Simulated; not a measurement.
# F6CdTi, a composed functional: a self-consistent calculation at fixed positions

Program: an electronic-structure code (development build), plane waves with its own PAW datasets. The cell is strained, with displaced atoms. It was generated, and needn't be a real material.

## Input

Lengths are in Å, energies in eV and positions fractional. Keys for the starting density, mixing and convergence are left out.

```yaml
crystal:
  lattice:
    - [5.367195, 0.115277, -0.065326]
    - [-2.583764, 4.627836, 0.096342]
    - [-2.707968, 1.569073, 5.006865]
  atoms:
    - { symbol: F, position: [0.410462, 0.944784, 0.255951] }
    - { symbol: F, position: [0.08379, 0.237953, 0.212382] }
    - { symbol: F, position: [0.76202, 0.634415, 0.204196] }
    - { symbol: F, position: [0.603588, 0.06465, 0.730546] }
    - { symbol: F, position: [0.966112, 0.767863, 0.808212] }
    - { symbol: F, position: [0.241863, 0.37388, 0.825237] }
    - { symbol: Cd, position: [0.045371, 0.014046, 0.978631] }
    - { symbol: Ti, position: [0.512791, 0.516632, 0.527601] }
kpoints:
  mp_grid: { grid: [4, 4, 4], shift: [0.5, 0.5, 0.0] }
magnetization:
  spin_polarized: false
scf:
  occupations: { method: fermi_dirac }
  lower_state_search: "off"
hamiltonian:
  pseudopotentials: { kind: paw }
  xc:
    exchange: { pbe: { weight: 1.0, kappa: 0.756, mu: 0.2609 } }
    correlation: pbe
basis:
  ecutwfc: 420
```

## Result

- Free energy: -15662.7963 eV per cell, -1957.8495 eV per atom (its zero depends on the PAW datasets)
- Energy extrapolated to zero smearing: -15662.7335 eV per cell
- Valence electrons: 74
- k-points at the start of the run: 32
- Spin: not polarised

Electrons near each atom are the smooth valence density's integral over a sphere (radii in Å: F 0.96, Cd 1.40, Ti 1.40). The spheres may overlap, only waves up to 11 Å⁻¹ are summed, and the values aren't ionic charges.

| Atom | Electrons |
|---|---|
| F 1 | 6.68 |
| F 2 | 6.62 |
| F 3 | 6.60 |
| F 4 | 6.61 |
| F 5 | 6.76 |
| F 6 | 6.83 |
| Cd 7 | 20.19 |
| Ti 8 | 10.00 |

Long-wave Fourier components of the smooth valence density, as the integral over the cell of the density times exp(-iG·r), in electrons:

| h k l | d, Å | Re | Im |
|---|---|---|---|
| 0 0 1 | 4.950 | 15.1 | 2.97 |
| 1 0 0 | 4.507 | 8.87 | -5.19 |
| 0 1 0 | 4.430 | 11.7 | -0.65 |
| 1 -1 -1 | 4.410 | 13.1 | -5.12 |
| 1 0 -1 | 4.011 | 26.7 | -7.78 |
| 0 1 1 | 4.010 | 20.9 | -1.14 |
| 1 -1 0 | 3.833 | 24.9 | -3.24 |
| 1 -1 -2 | 2.931 | 18.8 | -4.34 |
| 1 0 1 | 2.912 | 23.7 | -4.57 |
| 0 1 -1 | 2.871 | 15.3 | -2.22 |
| 1 1 0 | 2.749 | 1.76 | -4.57 |
| 2 -1 -1 | 2.681 | 1.18 | -4.92 |
| 1 -2 -1 | 2.648 | 5.95 | -1.05 |
| 0 1 2 | 2.540 | -0.14 | 3.22 |

This state isn't known to be the ground state.
